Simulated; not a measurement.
# Mn2V2As2, LDA with spin-orbit coupling: a self-consistent calculation at fixed positions

Program: an electronic-structure code (development build), plane waves with its own PAW datasets. The cell is strained, with displaced atoms. It was generated, and needn't be a real material.

## Input

Lengths are in Å, energies in eV and positions fractional. Keys for the starting density, mixing and convergence are left out.

```yaml
crystal:
  lattice:
    - [3.681925, 0.005827, 0.006196]
    - [0.005827, 3.696019, 0.001133]
    - [0.010792, 0.001973, 6.395427]
  atoms:
    - { symbol: Mn, position: [0.994737, 0.496891, 0.350731] }
    - { symbol: Mn, position: [0.485566, 0.001311, 0.655186] }
    - { symbol: V, position: [0.997945, 0.007879, 0.007652] }
    - { symbol: V, position: [0.482751, 0.513253, 0.996624] }
    - { symbol: As, position: [0.998941, 0.498298, 0.725931] }
    - { symbol: As, position: [0.513089, 0.000231, 0.276092] }
kpoints:
  mp_grid: { grid: [5, 5, 3], shift: [0.5, 0.5, 0.5] }
magnetization:
  noncollinear: true
  spin_orbit: true
scf:
  occupations: { method: fermi_dirac }
hamiltonian:
  pseudopotentials: { kind: paw_fr }
  xc: lda
basis:
  ecutwfc: 420
```

## Result

- Free energy: -22951.8711 eV per cell, -3825.3119 eV per atom (its zero depends on the PAW datasets)
- Energy extrapolated to zero smearing: -22951.7453 eV per cell
- Valence electrons: 86
- k-points at the start of the run: 38
- Spin: spinor wavefunctions, with every site's spin moment under 0.01 μB

Electrons near each atom are the smooth valence density's integral over a sphere (radii in Å: Mn 1.40, V 1.40, As 1.40). The spheres may overlap, only waves up to 11 Å⁻¹ are summed, and the values aren't ionic charges.

| Atom | Electrons |
|---|---|
| Mn 1 | 14.51 |
| Mn 2 | 14.50 |
| V 3 | 12.52 |
| V 4 | 12.52 |
| As 5 | 14.47 |
| As 6 | 14.47 |

Long-wave Fourier components of the smooth valence density, as its integral over the cell times exp(-iG·r), in electrons:

| h k l | d, Å | Re | Im |
|---|---|---|---|
| 0 0 1 | 6.395 | 3.22 | 0.01 |
| 0 1 0 | 3.696 | 0.02 | -0.14 |
| 1 0 0 | 3.682 | 0.14 | -0.59 |
| 0 1 1 | 3.201 | 0.17 | -3.06 |
| 0 1 -1 | 3.199 | 0.25 | 4.05 |
| 0 0 2 | 3.198 | -9.70 | 0.05 |
| 1 0 1 | 3.196 | 1.74 | 1.67 |
| 1 0 -1 | 3.186 | -2.10 | -2.98 |
| 1 1 0 | 2.613 | -22.2 | -0.77 |
| 1 -1 0 | 2.604 | -22.3 | 1.61 |
| 1 1 1 | 2.421 | 27.9 | 0.11 |
| 0 1 2 | 2.419 | -0.54 | -12.0 |
| 1 0 2 | 2.418 | -0.67 | 9.23 |
| 0 1 -2 | 2.417 | -0.59 | 12.8 |

A later search on this cell and these settings reached a lower state, so the state above isn't the ground state.
